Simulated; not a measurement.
# DyS2Rb, PBE with spin-orbit coupling: a self-consistent calculation at fixed positions

Program: an electronic-structure code (development build), plane waves with its own PAW datasets. The cell is a known structure type with other elements put in, at an estimated volume. It was generated, and needn't be a real material.

## Input

Lengths are in Å, energies in eV and positions fractional. Keys for the starting density, mixing and convergence are left out.

```yaml
crystal:
  lattice:
    - [2.026359, 3.509754, 0.0]
    - [-2.026359, 3.509754, 0.0]
    - [-2.026359, 1.169915, 7.674626]
  atoms:
    - { symbol: Dy, position: [0.5, 0.0, 0.5], spin: 5, spin_axis: [-0.25256, 0.14581, 0.95653] }
    - { symbol: S, position: [0.2305, 0.539, 0.6915] }
    - { symbol: S, position: [0.7695, 0.461, 0.3085] }
    - { symbol: Rb, position: [0.0, 0.0, 0.0] }
kpoints:
  mp_grid: { grid: [5, 5, 3], shift: [0.0, 0.5, 0.5] }
magnetization:
  noncollinear: true
  spin_orbit: true
scf:
  occupations: { method: fermi_dirac }
hamiltonian:
  pseudopotentials: { kind: paw_fr }
  xc: pbe
basis:
  ecutwfc: 420
```

## Result

- Free energy: -15696.6277 eV per cell, -3924.1569 eV per atom (its zero depends on the PAW datasets)
- Energy extrapolated to zero smearing: -15696.5575 eV per cell
- Valence electrons: 41
- k-points at the start of the run: 38
- Spin: spinor wavefunctions
- Total spin moment of the cell: about (0.1, 3.8, 3.1) μB

Electrons near each atom are the smooth valence density's integral over a sphere (radii in Å: Dy 1.40, S 1.32, Rb 1.40). The spheres may overlap, only waves up to 11 Å⁻¹ are summed, and the values aren't ionic charges. The spin moments are the program's own, under a smooth weight round each atom that overlaps its neighbours', so an atom can show some of a neighbour's spin and they needn't add up to the total.

| Atom | Electrons | Spin moment (x, y, z), μB |
|---|---|---|
| Dy 1 | 17.72 | 0.07, 3.55, 2.89 |
| S 2 | 5.38 | 0.00, 0.03, 0.03 |
| S 3 | 5.38 | 0.00, 0.03, 0.03 |
| Rb 4 | 7.48 | 0.00, 0.00, 0.00 |

Long-wave Fourier components of the smooth valence density, as its integral over the cell times exp(-iG·r), in electrons:

| h k l | d, Å | Re | Im |
|---|---|---|---|
| 0 0 1 | 7.675 | -14.4 | 0.00 |
| 0 0 2 | 3.837 | 14.3 | 0.00 |
| 0 1 1 | 3.470 | -7.95 | 0.00 |
| 1 0 0 | 3.470 | -7.95 | 0.00 |
| 1 1 0 | 3.470 | -7.94 | 0.00 |
| 0 1 0 | 3.357 | 12.0 | 0.00 |
| 1 0 -1 | 3.357 | 12.0 | 0.00 |
| 1 1 1 | 3.357 | 12.0 | 0.00 |
| 0 1 2 | 2.997 | 21.5 | 0.00 |
| 1 0 1 | 2.997 | 21.5 | 0.00 |
| 1 1 -1 | 2.997 | 21.5 | 0.00 |
| 0 1 -1 | 2.791 | -5.42 | 0.00 |
| 1 0 -2 | 2.791 | -5.42 | 0.00 |
| 1 1 2 | 2.791 | -5.42 | 0.00 |

This state isn't known to be the ground state. An open f shell has many self-consistent states, and a run often ends in a higher one.
